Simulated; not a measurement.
# KNi2In9, PBE: a self-consistent calculation at fixed positions

Program: an electronic-structure code (development build), plane waves with its own PAW datasets. The cell is strained, with displaced atoms. It was generated, and needn't be a real material.

## Input

Lengths are in Å, energies in eV and positions fractional. Keys for the starting density, mixing and convergence are left out.

```yaml
crystal:
  lattice:
    - [4.257806, 7.516992, 0.10633]
    - [-4.214478, 7.491977, -0.135436]
    - [0.116545, -0.008101, 4.156174]
  atoms:
    - { symbol: K, position: [1.6e-05, 0.00639, 2.0e-05] }
    - { symbol: Ni, position: [0.332909, 0.337401, 0.986258] }
    - { symbol: Ni, position: [0.661168, 0.66654, 0.016216] }
    - { symbol: In, position: [0.214393, 0.208523, 0.514884] }
    - { symbol: In, position: [0.781953, 0.417468, 0.502484] }
    - { symbol: In, position: [0.590601, 0.197241, 0.500176] }
    - { symbol: In, position: [0.807663, 0.783446, 0.479497] }
    - { symbol: In, position: [0.208226, 0.595625, 0.500996] }
    - { symbol: In, position: [0.421494, 0.792983, 0.48815] }
    - { symbol: In, position: [0.004213, 0.493668, 0.998413] }
    - { symbol: In, position: [0.502356, 0.498801, 0.00921] }
    - { symbol: In, position: [0.500749, 0.004419, 0.009254] }
kpoints:
  mp_grid: { grid: [3, 3, 4], shift: [0.5, 0.5, 0.5] }
magnetization:
  spin_polarized: false
scf:
  occupations: { method: fermi_dirac }
  lower_state_search: "off"
hamiltonian:
  pseudopotentials: { kind: paw }
  xc: pbe
basis:
  ecutwfc: 420
```

## Result

- Free energy: -63598.3390 eV per cell, -5299.8616 eV per atom (its zero depends on the PAW datasets)
- Energy extrapolated to zero smearing: -63598.2610 eV per cell
- Valence electrons: 162
- k-points at the start of the run: 18
- Spin: not polarised

Electrons near each atom are the smooth valence density's integral over a sphere (radii in Å: K 1.40, Ni 1.38, In 1.40). The spheres may overlap, only waves up to 11 Å⁻¹ are summed, and the values aren't ionic charges.

| Atom | Electrons |
|---|---|
| K 1 | 7.85 |
| Ni 2 | 17.88 |
| Ni 3 | 17.87 |
| In 4 | 11.54 |
| In 5 | 11.53 |
| In 6 | 11.53 |
| In 7 | 11.52 |
| In 8 | 11.52 |
| In 9 | 11.56 |
| In 10 | 11.69 |
| In 11 | 11.71 |
| In 12 | 11.69 |

Long-wave Fourier components of the smooth valence density, as its integral over the cell times exp(-iG·r), in electrons:

| h k l | d, Å | Re | Im |
|---|---|---|---|
| 1 1 0 | 7.504 | -27.4 | 0.49 |
| 1 0 0 | 7.390 | -29.4 | 0.05 |
| 0 1 0 | 7.352 | -28.7 | 0.18 |
| 2 1 0 | 4.318 | 19.8 | 3.11 |
| 1 2 0 | 4.295 | 18.8 | 1.86 |
| 1 -1 0 | 4.231 | 19.1 | -0.39 |
| 0 0 1 | 4.151 | 8.60 | -2.07 |
| 2 2 0 | 3.752 | -5.20 | -1.41 |
| 0 1 -1 | 3.697 | -17.5 | -1.19 |
| 2 0 0 | 3.695 | -3.50 | -0.94 |
| 1 0 1 | 3.695 | -8.23 | 0.98 |
| 0 2 0 | 3.676 | -4.52 | -2.09 |
| 1 1 -1 | 3.639 | -9.60 | -0.93 |
| 1 1 1 | 3.626 | -13.6 | -0.63 |

This state isn't known to be the ground state.
